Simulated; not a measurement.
# Yb4Ge8Li4, PBE: a self-consistent calculation at fixed positions

Program: an electronic-structure code (development build), plane waves with its own PAW datasets. The cell is disordered. It was generated, and needn't be a real material.

## Input

Lengths are in Å, energies in eV and positions fractional. Keys for the starting density, mixing and convergence are left out.

```yaml
crystal:
  lattice:
    - [6.553048, -1.536817, -0.255342]
    - [-0.726708, 7.135541, 0.493284]
    - [0.650217, -1.420604, 7.660251]
  atoms:
    - { symbol: Yb, position: [0.565488, 0.754201, 0.924965] }
    - { symbol: Yb, position: [0.19658, 0.947739, 0.935887] }
    - { symbol: Yb, position: [0.699352, 0.533933, 0.218857] }
    - { symbol: Yb, position: [0.887985, 0.213029, 0.977426] }
    - { symbol: Ge, position: [0.152371, 0.631418, 0.192906] }
    - { symbol: Ge, position: [0.750297, 0.737222, 0.569186] }
    - { symbol: Ge, position: [0.890569, 0.569644, 0.85478] }
    - { symbol: Ge, position: [0.519457, 0.327497, 0.883577] }
    - { symbol: Ge, position: [0.255623, 0.38674, 0.339949] }
    - { symbol: Ge, position: [0.480585, 0.808751, 0.348884] }
    - { symbol: Ge, position: [0.392466, 0.460938, 0.6391] }
    - { symbol: Ge, position: [0.296507, 0.049802, 0.301391] }
    - { symbol: Li, position: [0.628726, 0.047237, 0.654998] }
    - { symbol: Li, position: [0.702914, 0.164295, 0.340264] }
    - { symbol: Li, position: [0.958657, 0.399327, 0.564106] }
    - { symbol: Li, position: [0.134764, 0.101738, 0.609221] }
kpoints:
  mp_grid: { grid: [3, 3, 3], shift: [0.0, 0.0, 0.5] }
magnetization:
  spin_polarized: false
scf:
  occupations: { method: fermi_dirac }
  lower_state_search: "off"
hamiltonian:
  pseudopotentials: { kind: paw }
  xc: pbe
basis:
  ecutwfc: 420
```

## Result

- Free energy: -90358.0911 eV per cell, -5647.3807 eV per atom (its zero depends on the PAW datasets)
- Energy extrapolated to zero smearing: -90357.8467 eV per cell
- Valence electrons: 220
- k-points at the start of the run: 14
- Spin: not polarised

Electrons near each atom are the smooth valence density's integral over a sphere (radii in Å: Yb 1.40, Ge 1.40, Li 1.40). The spheres may overlap, only waves up to 11 Å⁻¹ are summed, and the values aren't ionic charges.

| Atom | Electrons |
|---|---|
| Yb 1 | 22.13 |
| Yb 2 | 22.10 |
| Yb 3 | 22.13 |
| Yb 4 | 22.09 |
| Ge 5 | 12.93 |
| Ge 6 | 12.80 |
| Ge 7 | 13.02 |
| Ge 8 | 13.01 |
| Ge 9 | 13.02 |
| Ge 10 | 12.97 |
| Ge 11 | 12.91 |
| Ge 12 | 12.91 |
| Li 13 | 2.73 |
| Li 14 | 2.74 |
| Li 15 | 2.72 |
| Li 16 | 2.69 |

Long-wave Fourier components of the smooth valence density, as its integral over the cell times exp(-iG·r), in electrons:

| h k l | d, Å | Re | Im |
|---|---|---|---|
| 0 0 1 | 7.751 | 42.6 | -8.82 |
| 0 1 0 | 6.760 | -24.0 | 19.1 |
| 1 0 0 | 6.357 | -23.4 | 3.49 |
| 1 -1 0 | 5.616 | 18.0 | -8.19 |
| 0 1 -1 | 5.365 | 7.77 | -11.3 |
| 1 0 1 | 5.036 | -0.33 | 15.0 |
| 0 1 1 | 4.861 | 13.6 | 5.90 |
| 1 -1 1 | 4.845 | -22.8 | 1.01 |
| 1 0 -1 | 4.803 | 30.1 | 9.31 |
| 1 -1 -1 | 4.299 | -17.7 | -25.0 |
| 1 1 0 | 4.031 | -2.57 | -48.3 |
| 0 0 2 | 3.875 | 3.02 | 45.2 |
| 1 1 -1 | 3.619 | 42.0 | -38.9 |
| 1 1 1 | 3.535 | 19.0 | -25.6 |

This state isn't known to be the ground state.
